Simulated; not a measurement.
# Ru4Ga12, PBE: a self-consistent calculation at fixed positions

Program: an electronic-structure code (development build), plane waves with its own PAW datasets. The cell is strained, with displaced atoms. It was generated, and needn't be a real material.

## Input

Lengths are in Å, energies in eV and positions fractional. Keys for the starting density, mixing and convergence are left out.

```yaml
crystal:
  lattice:
    - [6.540288, 0.040906, 0.055843]
    - [0.040906, 6.504582, 0.030227]
    - [0.057856, 0.031317, 6.657544]
  atoms:
    - { symbol: Ru, position: [0.346774, 0.335402, 0.994107] }
    - { symbol: Ru, position: [0.160813, 0.836018, 0.497064] }
    - { symbol: Ru, position: [0.657484, 0.660649, 0.004422] }
    - { symbol: Ru, position: [0.841952, 0.158708, 0.499548] }
    - { symbol: Ga, position: [0.008711, 0.502626, 0.996311] }
    - { symbol: Ga, position: [0.990365, 0.511577, 0.490248] }
    - { symbol: Ga, position: [0.493359, 0.999103, 0.495457] }
    - { symbol: Ga, position: [0.497729, 0.003799, 0.999212] }
    - { symbol: Ga, position: [0.160501, 0.148265, 0.26313] }
    - { symbol: Ga, position: [0.353658, 0.653827, 0.759883] }
    - { symbol: Ga, position: [0.845348, 0.842947, 0.270533] }
    - { symbol: Ga, position: [0.652302, 0.357164, 0.768166] }
    - { symbol: Ga, position: [0.661308, 0.349263, 0.24899] }
    - { symbol: Ga, position: [0.856194, 0.848199, 0.739012] }
    - { symbol: Ga, position: [0.354755, 0.648838, 0.232456] }
    - { symbol: Ga, position: [0.141179, 0.155525, 0.736262] }
kpoints:
  mp_grid: { grid: [3, 3, 3], shift: [0.5, 0.0, 0.0] }
magnetization:
  spin_polarized: false
scf:
  occupations: { method: fermi_dirac }
  lower_state_search: "off"
hamiltonian:
  pseudopotentials: { kind: paw }
  xc: pbe
basis:
  ecutwfc: 420
```

## Result

- Free energy: -68916.5405 eV per cell, -4307.2838 eV per atom (its zero depends on the PAW datasets)
- Energy extrapolated to zero smearing: -68916.5278 eV per cell
- Valence electrons: 220
- k-points at the start of the run: 14
- Spin: not polarised

Electrons near each atom are the smooth valence density's integral over a sphere (radii in Å: Ru 1.40, Ga 1.40). The spheres may overlap, only waves up to 11 Å⁻¹ are summed, and the values aren't ionic charges.

| Atom | Electrons |
|---|---|
| Ru 1 | 15.51 |
| Ru 2 | 15.51 |
| Ru 3 | 15.51 |
| Ru 4 | 15.49 |
| Ga 5 | 12.04 |
| Ga 6 | 12.10 |
| Ga 7 | 12.04 |
| Ga 8 | 12.13 |
| Ga 9 | 12.14 |
| Ga 10 | 12.15 |
| Ga 11 | 12.15 |
| Ga 12 | 12.16 |
| Ga 13 | 12.14 |
| Ga 14 | 12.16 |
| Ga 15 | 12.15 |
| Ga 16 | 12.11 |

Long-wave Fourier components of the smooth valence density, as the integral over the cell of the density times exp(-iG·r), in electrons:

| h k l | d, Å | Re | Im |
|---|---|---|---|
| 0 0 1 | 6.657 | -0.86 | -0.86 |
| 1 0 0 | 6.539 | -0.36 | 0.31 |
| 0 1 0 | 6.504 | -0.76 | 1.52 |
| 1 0 1 | 4.705 | -32.1 | -0.43 |
| 0 1 1 | 4.674 | -30.6 | -1.37 |
| 1 1 0 | 4.640 | 0.70 | -1.45 |
| 0 1 -1 | 4.631 | -32.1 | -0.85 |
| 1 0 -1 | 4.625 | -33.2 | -2.17 |
| 1 -1 0 | 4.583 | 1.00 | -2.45 |
| 1 1 1 | 3.841 | -29.8 | 2.58 |
| 1 -1 1 | 3.785 | 27.5 | 2.91 |
| 1 1 -1 | 3.774 | -28.1 | -1.36 |
| 1 -1 -1 | 3.765 | 29.8 | -0.14 |
| 0 0 2 | 3.328 | 4.94 | 5.09 |

This state isn't known to be the ground state.
